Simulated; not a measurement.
# K2NaAlF6, r2SCAN: a self-consistent calculation at fixed positions

Program: an electronic-structure code (development build), plane waves with its own PAW datasets. The cell is strained, with displaced atoms. It was generated, and needn't be a real material.

## Input

Lengths are in Å, energies in eV and positions fractional. Keys for the starting density, mixing and convergence are left out.

```yaml
crystal:
  lattice:
    - [-0.022082, 4.013276, 4.016594]
    - [4.014812, -0.031317, 4.025829]
    - [4.005675, 4.013373, -0.022179]
  atoms:
    - { symbol: K, position: [0.247274, 0.246792, 0.260241] }
    - { symbol: K, position: [0.748683, 0.751537, 0.747331] }
    - { symbol: Na, position: [0.492431, 0.515896, 0.495323] }
    - { symbol: Al, position: [0.993481, 0.00944, 0.999423] }
    - { symbol: F, position: [0.77401, 0.228496, 0.214785] }
    - { symbol: F, position: [0.228457, 0.774857, 0.219289] }
    - { symbol: F, position: [0.222234, 0.789511, 0.780806] }
    - { symbol: F, position: [0.784839, 0.215805, 0.777224] }
    - { symbol: F, position: [0.224111, 0.220576, 0.773904] }
    - { symbol: F, position: [0.777502, 0.781628, 0.218397] }
kpoints:
  mp_grid: { grid: [4, 4, 4], shift: [0.0, 0.5, 0.0] }
magnetization:
  spin_polarized: false
scf:
  occupations: { method: fermi_dirac, width: 0.0282 }
  lower_state_search: "off"
hamiltonian:
  pseudopotentials: { kind: paw }
  xc: r2scan
basis:
  ecutwfc: 500
```

## Result

- Free energy: -9989.6768 eV per cell, -998.9677 eV per atom (its zero depends on the PAW datasets)
- Energy extrapolated to zero smearing: -9989.6768 eV per cell
- Valence electrons: 72
- k-points at the start of the run: 32
- Spin: not polarised

Electrons near each atom are the smooth valence density's integral over a sphere (radii in Å: K 1.40, Na 1.40, Al 1.40, F 0.96). The spheres may overlap, only waves up to 11 Å⁻¹ are summed, and the values aren't ionic charges.

| Atom | Electrons |
|---|---|
| K 1 | 7.83 |
| K 2 | 7.83 |
| Na 3 | 8.50 |
| Al 4 | 5.37 |
| F 5 | 6.82 |
| F 6 | 6.80 |
| F 7 | 6.82 |
| F 8 | 6.82 |
| F 9 | 6.81 |
| F 10 | 6.81 |

Long-wave Fourier components of the smooth valence density, as the integral over the cell of the density times exp(-iG·r), in electrons:

| h k l | d, Å | Re | Im |
|---|---|---|---|
| 0 1 0 | 4.670 | 1.16 | 0.62 |
| 0 0 1 | 4.655 | 0.31 | -0.08 |
| 1 0 0 | 4.655 | 0.20 | -0.42 |
| 1 1 1 | 4.622 | 1.53 | 0.09 |
| 1 1 0 | 4.032 | 9.07 | -1.21 |
| 1 0 1 | 4.029 | 9.06 | 1.68 |
| 0 1 1 | 4.021 | 9.27 | 0.88 |
| 0 1 -1 | 2.861 | 7.03 | -1.23 |
| 1 -1 0 | 2.857 | 7.03 | 1.12 |
| 1 0 -1 | 2.852 | 7.00 | 0.23 |
| 1 2 1 | 2.843 | 7.36 | 0.28 |
| 2 1 1 | 2.839 | 6.93 | 0.41 |
| 1 1 2 | 2.835 | 7.31 | 0.23 |
| 1 -1 1 | 2.439 | -7.98 | -0.57 |

This state isn't known to be the ground state.
